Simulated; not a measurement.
# Sb4Nb2Sn, r2SCAN with spin-orbit coupling: a self-consistent calculation at fixed positions

Program: an electronic-structure code (development build), plane waves with its own PAW datasets. The cell is a crystal's, with a point defect. It was generated, and needn't be a real material.

## Input

Lengths are in Å, energies in eV and positions fractional. Keys for the starting density, mixing and convergence are left out.

```yaml
crystal:
  lattice:
    - [0.011744, 3.788547, 0.003426]
    - [5.38993, -1.877744, -0.020029]
    - [-0.969252, 1.884413, -7.510458]
  atoms:
    - { symbol: Sb, position: [0.384449, 0.698165, 0.88382] }
    - { symbol: Sb, position: [0.532602, 0.295019, 0.128049] }
    - { symbol: Sb, position: [0.868924, 0.24035, 0.542039] }
    - { symbol: Sb, position: [0.173059, 0.782404, 0.443619] }
    - { symbol: Nb, position: [0.124928, 0.097629, 0.802394], spin: 1, spin_axis: [-0.1242, 0.24148, -0.96243] }
    - { symbol: Nb, position: [0.856955, 0.876223, 0.184978], spin: 1, spin_axis: [-0.1242, 0.24148, -0.96243] }
    - { symbol: Sn, position: [0.536141, 0.486552, 0.460703] }
kpoints:
  mp_grid: { grid: [5, 4, 3], shift: [0.5, 0.0, 0.5] }
magnetization:
  noncollinear: true
  spin_orbit: true
scf:
  occupations: { method: fermi_dirac }
hamiltonian:
  pseudopotentials: { kind: paw_fr }
  xc: r2scan
basis:
  ecutwfc: 500
```

## Result

- Free energy: -41092.5273 eV per cell, -5870.3610 eV per atom (its zero depends on the PAW datasets)
- Energy extrapolated to zero smearing: -41092.4530 eV per cell
- Valence electrons: 100
- k-points at the start of the run: 60
- Spin: spinor wavefunctions
- Total spin moment of the cell: about (-0.1, 0.1, -0.5) μB

Electrons near each atom are the smooth valence density's integral over a sphere (radii in Å: Sb 1.40, Nb 1.40, Sn 1.40). The spheres may overlap, only waves up to 11 Å⁻¹ are summed, and the values aren't ionic charges. The spin moments are the program's own, under a smooth weight round each atom that overlaps its neighbours', so an atom can show some of a neighbour's spin and they needn't add up to the total.

| Atom | Electrons | Spin moment (x, y, z), μB |
|---|---|---|
| Sb 1 | 13.14 | 0.00, 0.00, 0.02 |
| Sb 2 | 13.24 | 0.00, 0.00, 0.01 |
| Sb 3 | 13.61 | 0.00, 0.00, 0.00 |
| Sb 4 | 13.61 | 0.00, 0.00, 0.00 |
| Nb 5 | 11.13 | -0.04, 0.07, -0.27 |
| Nb 6 | 11.24 | -0.01, 0.03, -0.10 |
| Sn 7 | 13.08 | 0.00, 0.00, -0.01 |

Long-wave Fourier components of the smooth valence density, as its integral over the cell times exp(-iG·r), in electrons:

| h k l | d, Å | Re | Im |
|---|---|---|---|
| 0 0 1 | 7.515 | -10.1 | -4.62 |
| 0 1 0 | 5.353 | 0.32 | -0.01 |
| 0 1 -1 | 4.644 | 5.02 | -0.20 |
| 0 1 1 | 4.123 | 9.59 | 5.40 |
| 0 0 2 | 3.758 | 13.9 | 5.05 |
| 1 0 0 | 3.516 | -4.25 | -3.45 |
| 1 -1 1 | 3.500 | -7.27 | -2.69 |
| 1 0 1 | 3.447 | 1.43 | 1.50 |
| 1 -1 0 | 3.438 | 6.45 | -3.06 |
| 0 1 -2 | 3.275 | 7.90 | 3.09 |
| 1 0 -1 | 2.974 | -20.2 | -7.79 |
| 1 -1 2 | 2.961 | -21.3 | -1.97 |
| 0 1 2 | 2.909 | -33.3 | -3.93 |
| 1 0 2 | 2.853 | 15.6 | -1.44 |

This state isn't known to be the ground state.
